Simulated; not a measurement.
# TiF6La, r2SCAN: a self-consistent calculation at fixed positions

Program: an electronic-structure code (development build), plane waves with its own PAW datasets. The cell is a known structure type with other elements put in, then strained and with its atoms displaced. It was generated, and needn't be a real material.

## Input

Lengths are in Å, energies in eV and positions fractional. Keys for the starting density, mixing and convergence are left out.

```yaml
crystal:
  lattice:
    - [0.007179, 4.254197, 4.209611]
    - [4.38968, -0.151269, 4.368058]
    - [4.265963, 4.288927, -0.027551]
  atoms:
    - { symbol: Ti, position: [0.505082, 0.499757, 0.488562] }
    - { symbol: F, position: [0.246932, 0.246408, 0.749818] }
    - { symbol: F, position: [0.763677, 0.762736, 0.253501] }
    - { symbol: F, position: [0.739351, 0.237028, 0.242981] }
    - { symbol: F, position: [0.246516, 0.75277, 0.757985] }
    - { symbol: F, position: [0.251098, 0.750502, 0.243407] }
    - { symbol: F, position: [0.750692, 0.227242, 0.769278] }
    - { symbol: La, position: [0.997167, 0.00505, 0.990828] }
kpoints:
  mp_grid: { grid: [4, 4, 4], shift: [0.5, 0.0, 0.5] }
magnetization:
  spin_polarized: false
scf:
  occupations: { method: fermi_dirac }
  lower_state_search: "off"
hamiltonian:
  pseudopotentials: { kind: paw }
  xc: r2scan
total_charge: -1
basis:
  ecutwfc: 500
```

## Result

- Free energy: -13632.3619 eV per cell, -1704.0452 eV per atom (its zero depends on the PAW datasets)
- Energy extrapolated to zero smearing: -13632.1762 eV per cell
- Valence electrons: 66
- k-points at the start of the run: 32
- Spin: not polarised

Electrons near each atom are the smooth valence density's integral over a sphere (radii in Å: Ti 1.40, F 0.96, La 1.40). The spheres may overlap, only waves up to 11 Å⁻¹ are summed, and the values aren't ionic charges.

| Atom | Electrons |
|---|---|
| Ti 1 | 10.68 |
| F 2 | 6.80 |
| F 3 | 6.81 |
| F 4 | 6.80 |
| F 5 | 6.80 |
| F 6 | 6.78 |
| F 7 | 6.82 |
| La 8 | 8.95 |

Long-wave Fourier components of the smooth valence density, as its integral over the cell times exp(-iG·r), in electrons:

| h k l | d, Å | Re | Im |
|---|---|---|---|
| 0 1 0 | 5.160 | 0.02 | -0.15 |
| 0 0 1 | 4.968 | -0.77 | -0.32 |
| 1 1 1 | 4.926 | 0.83 | -0.11 |
| 1 0 0 | 4.914 | -1.95 | 0.34 |
| 1 0 1 | 4.343 | 28.2 | 1.39 |
| 0 1 1 | 4.322 | 28.2 | 0.35 |
| 1 1 0 | 4.298 | 28.1 | 2.21 |
| 0 1 -1 | 3.122 | 0.77 | -1.57 |
| 1 -1 0 | 3.104 | 0.58 | 0.63 |
| 1 2 1 | 3.094 | 0.91 | 1.38 |
| 1 1 2 | 3.025 | 0.45 | -0.24 |
| 1 0 -1 | 3.004 | 0.27 | -0.84 |
| 2 1 1 | 2.992 | 0.35 | 2.56 |
| 1 -1 1 | 2.673 | -5.25 | 0.30 |

This state isn't known to be the ground state.
